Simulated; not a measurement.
# VBa7F16, r2SCAN: a self-consistent calculation at fixed positions

Program: an electronic-structure code (development build), plane waves with its own PAW datasets. The cell is a crystal's, with a point defect. It was generated, and needn't be a real material.

## Input

Lengths are in Å, energies in eV and positions fractional. Keys for the starting density, mixing and convergence are left out.

```yaml
crystal:
  lattice:
    - [0.0, 6.2203272, 6.2203272]
    - [6.2203272, 0.0, 6.2203272]
    - [6.2203272, 6.2203272, 0.0]
  atoms:
    - { symbol: V, position: [0.0, 0.0, 0.0], spin: 1.0 }
    - { symbol: Ba, position: [0.0, 0.0, 0.5] }
    - { symbol: Ba, position: [0.0, 0.5, 0.0] }
    - { symbol: Ba, position: [0.0, 0.5, 0.5] }
    - { symbol: Ba, position: [0.5, 0.0, 0.0] }
    - { symbol: Ba, position: [0.5, 0.0, 0.5] }
    - { symbol: Ba, position: [0.5, 0.5, 0.0] }
    - { symbol: Ba, position: [0.5, 0.5, 0.5] }
    - { symbol: F, position: [0.125, 0.125, 0.125] }
    - { symbol: F, position: [0.125, 0.125, 0.625] }
    - { symbol: F, position: [0.125, 0.625, 0.125] }
    - { symbol: F, position: [0.125, 0.625, 0.625] }
    - { symbol: F, position: [0.625, 0.125, 0.125] }
    - { symbol: F, position: [0.625, 0.125, 0.625] }
    - { symbol: F, position: [0.625, 0.625, 0.125] }
    - { symbol: F, position: [0.625, 0.625, 0.625] }
    - { symbol: F, position: [0.375, 0.375, 0.375] }
    - { symbol: F, position: [0.375, 0.375, 0.875] }
    - { symbol: F, position: [0.375, 0.875, 0.375] }
    - { symbol: F, position: [0.375, 0.875, 0.875] }
    - { symbol: F, position: [0.875, 0.375, 0.375] }
    - { symbol: F, position: [0.875, 0.375, 0.875] }
    - { symbol: F, position: [0.875, 0.875, 0.375] }
    - { symbol: F, position: [0.875, 0.875, 0.875] }
kpoints:
  mp_grid: { grid: [3, 3, 3], shift: [0.0, 0.0, 0.0] }
magnetization:
  spin_polarized: true
scf:
  occupations: { method: fermi_dirac }
hamiltonian:
  pseudopotentials: { kind: paw }
  xc: r2scan
basis:
  ecutwfc: 500
total_charge: 2
```

## Result

- Free energy: -57677.4051 eV per cell, -2403.2252 eV per atom (its zero depends on the PAW datasets)
- Energy extrapolated to zero smearing: -57677.2002 eV per cell
- Valence electrons: 193
- k-points at the start of the run: 4
- Spin: collinear
- Total spin moment of the cell: about 1.6 μB

Electrons near each atom are the smooth valence density's integral over a sphere (radii in Å: V 1.40, Ba 1.40, F 0.96). The spheres may overlap, only waves up to 11 Å⁻¹ are summed, and the values aren't ionic charges. The spin moments are the program's own, from other spheres that don't overlap.

| Atom | Electrons | Spin moment, μB |
|---|---|---|
| V 1 | 10.84 | 2.17 |
| Ba 2 | 7.31 | 0.00 |
| Ba 3 | 7.31 | 0.00 |
| Ba 4 | 7.31 | 0.00 |
| Ba 5 | 7.31 | 0.00 |
| Ba 6 | 7.31 | 0.00 |
| Ba 7 | 7.31 | 0.00 |
| Ba 8 | 7.31 | 0.00 |
| F 9 | 6.66 | -0.06 |
| F 10 | 6.66 | -0.06 |
| F 11 | 6.66 | -0.06 |
| F 12 | 6.68 | -0.04 |
| F 13 | 6.66 | -0.06 |
| F 14 | 6.68 | -0.04 |
| F 15 | 6.68 | -0.04 |
| F 16 | 6.68 | -0.04 |
| F 17 | 6.68 | -0.04 |
| F 18 | 6.68 | -0.04 |
| F 19 | 6.68 | -0.04 |
| F 20 | 6.66 | -0.06 |
| F 21 | 6.68 | -0.04 |
| F 22 | 6.66 | -0.06 |
| F 23 | 6.66 | -0.06 |
| F 24 | 6.66 | -0.06 |

Long-wave Fourier components of the smooth valence density, as its integral over the cell times exp(-iG·r), in electrons:

| h k l | d, Å | Re | Im |
|---|---|---|---|
| 0 0 1 | 7.183 | 3.40 | 0.00 |
| 0 1 0 | 7.183 | 3.40 | 0.00 |
| 1 0 0 | 7.183 | 3.40 | 0.00 |
| 1 1 1 | 7.183 | 3.40 | 0.00 |
| 0 1 1 | 6.220 | 3.62 | 0.00 |
| 1 0 1 | 6.220 | 3.62 | 0.00 |
| 1 1 0 | 6.220 | 3.62 | 0.00 |
| 0 1 -1 | 4.398 | 3.94 | 0.00 |
| 1 0 -1 | 4.398 | 3.94 | 0.00 |
| 1 1 2 | 4.398 | 3.94 | 0.00 |
| 1 2 1 | 4.398 | 3.94 | 0.00 |
| 1 -1 0 | 4.398 | 3.94 | 0.00 |
| 2 1 1 | 4.398 | 3.94 | 0.00 |
| 0 1 2 | 3.751 | 4.27 | 0.00 |

This state isn't known to be the ground state.
